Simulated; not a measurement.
# Zr12As24, PBE: a self-consistent calculation at fixed positions

Program: an electronic-structure code (development build), plane waves with its own PAW datasets. The cell is a slab in vacuum. It was generated, and needn't be a real material.

## Input

Lengths are in Å, energies in eV and positions fractional. Keys for the starting density, mixing and convergence are left out.

```yaml
crystal:
  lattice:
    - [3.732103, 0.0, 0.0]
    - [-0.128586, 6.881598, 0.0]
    - [0.0, 0.0, 42.90998362]
  atoms:
    - { symbol: Zr, position: [0.264799, 0.267271, 0.27531472] }
    - { symbol: Zr, position: [0.151123, 0.33465, 0.48268663] }
    - { symbol: Zr, position: [0.103795, 0.391715, 0.69202059] }
    - { symbol: Zr, position: [0.739867, 0.825325, 0.34732302] }
    - { symbol: Zr, position: [0.753822, 0.919957, 0.55569584] }
    - { symbol: Zr, position: [0.641691, 0.997017, 0.7614674] }
    - { symbol: Zr, position: [0.254073, 0.706893, 0.23861585] }
    - { symbol: Zr, position: [0.181186, 0.843073, 0.44533375] }
    - { symbol: Zr, position: [0.22093, 0.884461, 0.65208587] }
    - { symbol: Zr, position: [0.772675, 0.375785, 0.38056957] }
    - { symbol: Zr, position: [0.708971, 0.42531, 0.58811909] }
    - { symbol: Zr, position: [0.658564, 0.499958, 0.79491192] }
    - { symbol: As, position: [0.259914, 0.130245, 0.33984763] }
    - { symbol: As, position: [0.16406, 0.241392, 0.54606322] }
    - { symbol: As, position: [0.092774, 0.308458, 0.75340368] }
    - { symbol: As, position: [0.716125, 0.974634, 0.2805635] }
    - { symbol: As, position: [0.721025, 0.999278, 0.48088277] }
    - { symbol: As, position: [0.637347, 0.095062, 0.69397801] }
    - { symbol: As, position: [0.23078, 0.670147, 0.38318008] }
    - { symbol: As, position: [0.214141, 0.719109, 0.58934942] }
    - { symbol: As, position: [0.137693, 0.831805, 0.8019109] }
    - { symbol: As, position: [0.767735, 0.423228, 0.24053997] }
    - { symbol: As, position: [0.70247, 0.493578, 0.44236339] }
    - { symbol: As, position: [0.634965, 0.561151, 0.6505771] }
    - { symbol: As, position: [0.254664, 0.114923, 0.21135904] }
    - { symbol: As, position: [0.209638, 0.199539, 0.420693] }
    - { symbol: As, position: [0.214511, 0.277395, 0.62845066] }
    - { symbol: As, position: [0.79625, 0.877986, 0.1980891] }
    - { symbol: As, position: [0.706795, 0.965131, 0.40715572] }
    - { symbol: As, position: [0.658431, 0.037362, 0.61233247] }
    - { symbol: As, position: [0.217203, 0.653347, 0.29726448] }
    - { symbol: As, position: [0.193844, 0.739432, 0.51267236] }
    - { symbol: As, position: [0.18447, 0.830173, 0.71666504] }
    - { symbol: As, position: [0.730468, 0.429632, 0.31733637] }
    - { symbol: As, position: [0.683216, 0.485974, 0.52611159] }
    - { symbol: As, position: [0.644531, 0.567018, 0.73306352] }
kpoints:
  mp_grid: { grid: [5, 3, 1], shift: [0.0, 0.0, 0.0] }
magnetization:
  spin_polarized: false
scf:
  occupations: { method: fermi_dirac }
  lower_state_search: "off"
hamiltonian:
  pseudopotentials: { kind: paw }
  xc: pbe
efield:
  axis: 3
  dipole_correction: true
  amplitude: 0.02
basis:
  ecutwfc: 420
```

## Result

- Free energy: -166774.5053 eV per cell, -4632.6251 eV per atom (its zero depends on the PAW datasets)
- Energy extrapolated to zero smearing: -166774.2857 eV per cell
- Valence electrons: 504
- k-points at the start of the run: 8
- Spin: not polarised

Electrons near each atom are the smooth valence density's integral over a sphere (radii in Å: Zr 1.40, As 1.40). The spheres may overlap, only waves up to 11 Å⁻¹ are summed, and the values aren't ionic charges.

| Atom | Electrons |
|---|---|
| Zr 1 | 10.21 |
| Zr 2 | 10.05 |
| Zr 3 | 10.10 |
| Zr 4 | 10.09 |
| Zr 5 | 10.09 |
| Zr 6 | 9.94 |
| Zr 7 | 10.09 |
| Zr 8 | 10.26 |
| Zr 9 | 10.07 |
| Zr 10 | 10.08 |
| Zr 11 | 10.16 |
| Zr 12 | 9.87 |
| As 13 | 14.06 |
| As 14 | 14.25 |
| As 15 | 14.26 |
| As 16 | 14.03 |
| As 17 | 14.20 |
| As 18 | 14.21 |
| As 19 | 14.34 |
| As 20 | 14.27 |
| As 21 | 14.00 |
| As 22 | 14.29 |
| As 23 | 14.17 |
| As 24 | 14.21 |
| As 25 | 13.93 |
| As 26 | 14.31 |
| As 27 | 14.28 |
| As 28 | 14.05 |
| As 29 | 14.38 |
| As 30 | 14.38 |
| As 31 | 14.22 |
| As 32 | 14.10 |
| As 33 | 14.11 |
| As 34 | 14.22 |
| As 35 | 14.26 |
| As 36 | 14.20 |

Long-wave Fourier components of the smooth valence density, as its integral over the cell times exp(-iG·r), in electrons:

| h k l | d, Å | Re | Im |
|---|---|---|---|
| 0 0 1 | 42.910 | -238 | -2.49 |
| 0 0 2 | 21.455 | -87.9 | -0.66 |
| 0 0 3 | 14.303 | 33.5 | 1.84 |
| 0 0 4 | 10.727 | 56.7 | 2.70 |
| 0 0 5 | 8.582 | 22.8 | -2.69 |
| 0 0 6 | 7.152 | -35.4 | -0.48 |
| 0 1 0 | 6.882 | 4.57 | 5.15 |
| 0 1 1 | 6.795 | 1.24 | -3.95 |
| 0 1 -1 | 6.795 | 8.74 | 17.9 |
| 0 1 2 | 6.553 | -8.80 | -10.5 |
| 0 1 -2 | 6.553 | 4.27 | 0.20 |
| 0 1 3 | 6.201 | -5.67 | -17.3 |
| 0 1 -3 | 6.201 | -14.8 | -10.1 |
| 0 0 7 | 6.130 | -15.8 | -3.37 |

This state isn't known to be the ground state.
